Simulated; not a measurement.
# K2CdSe2O6, a composed functional: a self-consistent calculation at fixed positions

Program: an electronic-structure code (development build), plane waves with its own PAW datasets. The cell is a known structure type with other elements put in, at an estimated volume. It was generated, and needn't be a real material.

## Input

Lengths are in Å, energies in eV and positions fractional. Keys for the starting density, mixing and convergence are left out.

```yaml
crystal:
  lattice:
    - [5.712207, 0.0, 0.0]
    - [-2.856104, 4.946922, 0.0]
    - [-2.856104, 1.648974, 6.798903]
  atoms:
    - { symbol: K, position: [0.80169, 0.19831, 0.40497] }
    - { symbol: K, position: [0.19831, 0.80169, 0.59503] }
    - { symbol: Cd, position: [0.0, 0.0, 0.0] }
    - { symbol: Se, position: [0.63057, 0.36943, 0.89161] }
    - { symbol: Se, position: [0.36943, 0.63057, 0.10839] }
    - { symbol: O, position: [0.74897, 0.25103, 0.78901] }
    - { symbol: O, position: [0.74897, 0.70893, 0.78901] }
    - { symbol: O, position: [0.29107, 0.25103, 0.78901] }
    - { symbol: O, position: [0.25103, 0.74897, 0.21099] }
    - { symbol: O, position: [0.70893, 0.74897, 0.21099] }
    - { symbol: O, position: [0.25103, 0.29107, 0.21099] }
kpoints:
  mp_grid: { grid: [4, 4, 3], shift: [0.0, 0.0, 0.5] }
magnetization:
  spin_polarized: false
scf:
  occupations: { method: fermi_dirac }
  lower_state_search: "off"
hamiltonian:
  pseudopotentials: { kind: paw }
  xc: { exchange: { rpbe: 0.15, slater: 0.85 }, correlation: vwn5 }
basis:
  ecutwfc: 420
```

## Result

- Free energy: -25317.3721 eV per cell, -2301.5793 eV per atom (its zero depends on the PAW datasets)
- Energy extrapolated to zero smearing: -25317.3721 eV per cell
- Valence electrons: 106
- k-points at the start of the run: 17
- Spin: not polarised

Electrons near each atom are the smooth valence density's integral over a sphere (radii in Å: K 1.40, Cd 1.40, Se 1.40, O 0.95). The spheres may overlap, only waves up to 11 Å⁻¹ are summed, and the values aren't ionic charges.

| Atom | Electrons |
|---|---|
| K 1 | 7.79 |
| K 2 | 7.79 |
| Cd 3 | 18.73 |
| Se 4 | 17.27 |
| Se 5 | 17.27 |
| O 6 | 5.76 |
| O 7 | 5.76 |
| O 8 | 5.76 |
| O 9 | 5.76 |
| O 10 | 5.76 |
| O 11 | 5.76 |

Long-wave Fourier components of the smooth valence density, as its integral over the cell times exp(-iG·r), in electrons:

| h k l | d, Å | Re | Im |
|---|---|---|---|
| 0 0 1 | 6.799 | 36.3 | 0.00 |
| 0 1 0 | 4.808 | 0.15 | 0.00 |
| 1 0 0 | 4.808 | 0.15 | 0.00 |
| 1 -1 -1 | 4.808 | 0.12 | 0.00 |
| 0 1 1 | 4.451 | 14.0 | 0.00 |
| 1 0 -1 | 4.451 | 14.0 | 0.00 |
| 1 -1 0 | 4.451 | 14.0 | 0.00 |
| 0 1 -1 | 3.551 | -15.5 | 0.00 |
| 1 0 1 | 3.551 | -15.5 | 0.00 |
| 1 -1 -2 | 3.551 | -15.5 | 0.00 |
| 0 0 2 | 3.400 | -2.10 | 0.00 |
| 1 0 -2 | 3.147 | 43.3 | 0.00 |
| 0 1 2 | 3.147 | 43.3 | 0.00 |
| 1 -1 1 | 3.147 | 43.3 | 0.00 |

This state isn't known to be the ground state.
